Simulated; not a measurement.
# Ga2SiMn3Ho3, PBE: a self-consistent calculation at fixed positions

Program: an electronic-structure code (development build), plane waves with its own PAW datasets. The cell is strained, with displaced atoms. It was generated, and needn't be a real material.

## Input

Lengths are in Å, energies in eV and positions fractional. Keys for the starting density, mixing and convergence are left out.

```yaml
crystal:
  lattice:
    - [3.521359, 6.168033, -0.129046]
    - [-3.584766, 6.204642, -0.047345]
    - [-0.049875, -0.062169, 4.23655]
  atoms:
    - { symbol: Ga, position: [0.290143, 0.312435, 0.941456] }
    - { symbol: Ga, position: [0.714164, 0.650554, 0.947109] }
    - { symbol: Si, position: [0.984063, 0.014226, 0.554645] }
    - { symbol: Mn, position: [0.259902, 0.747266, 0.009551] }
    - { symbol: Mn, position: [0.759375, 0.045436, 0.068097] }
    - { symbol: Mn, position: [0.998592, 0.253566, 0.041519] }
    - { symbol: Ho, position: [0.529244, 0.469877, 0.431992] }
    - { symbol: Ho, position: [0.417236, 0.978852, 0.615059] }
    - { symbol: Ho, position: [0.006031, 0.537975, 0.495386] }
kpoints:
  mp_grid: { grid: [3, 3, 4], shift: [0.0, 0.5, 0.5] }
magnetization:
  spin_polarized: false
scf:
  occupations: { method: fermi_dirac }
  lower_state_search: "off"
hamiltonian:
  pseudopotentials: { kind: paw }
  xc: pbe
basis:
  ecutwfc: 420
```

## Result

- Free energy: -53846.0548 eV per cell, -5982.8950 eV per atom (its zero depends on the PAW datasets)
- Energy extrapolated to zero smearing: -53844.9514 eV per cell
- Valence electrons: 138
- k-points at the start of the run: 18
- Spin: not polarised

Electrons near each atom are the smooth valence density's integral over a sphere (radii in Å: Ga 1.40, Si 1.40, Mn 1.40, Ho 1.40). The spheres may overlap, only waves up to 11 Å⁻¹ are summed, and the values aren't ionic charges.

| Atom | Electrons |
|---|---|
| Ga 1 | 12.35 |
| Ga 2 | 12.24 |
| Si 3 | 3.15 |
| Mn 4 | 14.21 |
| Mn 5 | 14.16 |
| Mn 6 | 14.43 |
| Ho 7 | 19.00 |
| Ho 8 | 19.10 |
| Ho 9 | 19.09 |

Long-wave Fourier components of the smooth valence density, as its integral over the cell times exp(-iG·r), in electrons:

| h k l | d, Å | Re | Im |
|---|---|---|---|
| 0 1 0 | 6.189 | -13.7 | -2.10 |
| 1 1 0 | 6.184 | -10.2 | -9.31 |
| 1 0 0 | 6.132 | -4.76 | -6.04 |
| 0 0 1 | 4.234 | 9.89 | 2.66 |
| 1 2 0 | 3.583 | 3.39 | 4.15 |
| 1 -1 0 | 3.552 | -8.48 | 7.17 |
| 2 1 0 | 3.549 | -17.1 | 4.61 |
| 1 0 -1 | 3.542 | 2.81 | 9.99 |
| 1 1 -1 | 3.542 | 1.36 | 19.8 |
| 0 1 1 | 3.504 | 10.5 | 3.33 |
| 0 1 -1 | 3.485 | 20.9 | -14.9 |
| 1 1 1 | 3.447 | 17.1 | -20.8 |
| 1 0 1 | 3.429 | 23.3 | -4.41 |
| 0 2 0 | 3.095 | 17.9 | -5.66 |

This state isn't known to be the ground state.
